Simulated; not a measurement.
# Mn8K8P8, a composed functional: a self-consistent calculation at fixed positions

Program: an electronic-structure code (development build), plane waves with its own PAW datasets. The cell is strained, with displaced atoms. It was generated, and needn't be a real material.

## Input

Lengths are in Å, energies in eV and positions fractional. Keys for the starting density, mixing and convergence are left out.

```yaml
crystal:
  lattice:
    - [8.52783, 4.302995, -0.076176]
    - [0.103182, 8.399626, -0.106524]
    - [4.217569, -0.043944, 7.887897]
  atoms:
    - { symbol: Mn, position: [0.004276, 0.000322, 0.996563] }
    - { symbol: Mn, position: [0.999607, 0.497791, 0.997526] }
    - { symbol: Mn, position: [0.497102, 0.24978, 0.002334] }
    - { symbol: Mn, position: [0.504, 0.745969, 0.994653] }
    - { symbol: Mn, position: [0.246866, 0.131949, 0.999454] }
    - { symbol: Mn, position: [0.247765, 0.627426, 0.996987] }
    - { symbol: Mn, position: [0.75078, 0.378685, 0.000435] }
    - { symbol: Mn, position: [0.752326, 0.873323, 0.994249] }
    - { symbol: K, position: [0.420984, 0.288967, 0.64587] }
    - { symbol: K, position: [0.428953, 0.789893, 0.640807] }
    - { symbol: K, position: [0.929465, 0.037646, 0.640922] }
    - { symbol: K, position: [0.928449, 0.532446, 0.638708] }
    - { symbol: K, position: [0.315352, 0.094621, 0.354953] }
    - { symbol: K, position: [0.31803, 0.588778, 0.362495] }
    - { symbol: K, position: [0.824386, 0.337694, 0.349826] }
    - { symbol: K, position: [0.821171, 0.838343, 0.354735] }
    - { symbol: P, position: [0.157889, 0.422076, 0.186559] }
    - { symbol: P, position: [0.158446, 0.916751, 0.188789] }
    - { symbol: P, position: [0.660781, 0.165586, 0.18069] }
    - { symbol: P, position: [0.653917, 0.67451, 0.185035] }
    - { symbol: P, position: [0.091662, 0.206098, 0.817717] }
    - { symbol: P, position: [0.096649, 0.701446, 0.810247] }
    - { symbol: P, position: [0.599283, 0.447969, 0.811462] }
    - { symbol: P, position: [0.592256, 0.957351, 0.810435] }
kpoints:
  mp_grid: { grid: [3, 3, 3], shift: [0.0, 0.0, 0.0] }
magnetization:
  spin_polarized: false
scf:
  occupations: { method: methfessel_paxton, width: 0.2053 }
  lower_state_search: "off"
hamiltonian:
  pseudopotentials: { kind: paw }
  xc: { exchange: r2scan, correlation: pbe }
basis:
  ecutwfc: 500
```

## Result

- Free energy: -49637.4857 eV per cell, -2068.2286 eV per atom (its zero depends on the PAW datasets)
- Energy extrapolated to zero smearing: -49637.4659 eV per cell
- Valence electrons: 232
- k-points at the start of the run: 14
- Spin: not polarised

Electrons near each atom are the smooth valence density's integral over a sphere (radii in Å: Mn 1.40, K 1.40, P 1.39). The spheres may overlap, only waves up to 11 Å⁻¹ are summed, and the values aren't ionic charges.

| Atom | Electrons |
|---|---|
| Mn 1 | 14.19 |
| Mn 2 | 14.21 |
| Mn 3 | 14.20 |
| Mn 4 | 14.18 |
| Mn 5 | 14.20 |
| Mn 6 | 14.18 |
| Mn 7 | 14.21 |
| Mn 8 | 14.19 |
| K 9 | 7.87 |
| K 10 | 7.87 |
| K 11 | 7.87 |
| K 12 | 7.87 |
| K 13 | 7.87 |
| K 14 | 7.86 |
| K 15 | 7.87 |
| K 16 | 7.87 |
| P 17 | 4.48 |
| P 18 | 4.44 |
| P 19 | 4.46 |
| P 20 | 4.47 |
| P 21 | 4.51 |
| P 22 | 4.47 |
| P 23 | 4.45 |
| P 24 | 4.45 |

Long-wave Fourier components of the smooth valence density, as its integral over the cell times exp(-iG·r), in electrons:

| h k l | d, Å | Re | Im |
|---|---|---|---|
| 0 0 1 | 7.897 | 87.1 | 1.31 |
| 1 0 0 | 7.482 | 1.49 | -0.81 |
| 1 0 1 | 7.452 | 0.43 | 0.16 |
| 1 1 0 | 7.428 | -1.25 | -0.77 |
| 0 1 0 | 7.221 | -0.99 | -0.72 |
| 0 1 -1 | 6.140 | 0.21 | -0.79 |
| 1 1 1 | 6.091 | -0.48 | -0.62 |
| 1 1 -1 | 4.917 | -0.53 | -0.43 |
| 0 1 1 | 4.773 | -1.41 | -0.47 |
| 2 1 1 | 4.676 | 0.61 | -0.20 |
| 1 -1 1 | 4.592 | 0.17 | -0.70 |
| 1 0 -1 | 4.482 | 0.15 | 0.81 |
| 1 0 2 | 4.462 | 0.78 | 0.22 |
| 2 1 0 | 4.352 | 2.02 | -0.85 |

This state isn't known to be the ground state.
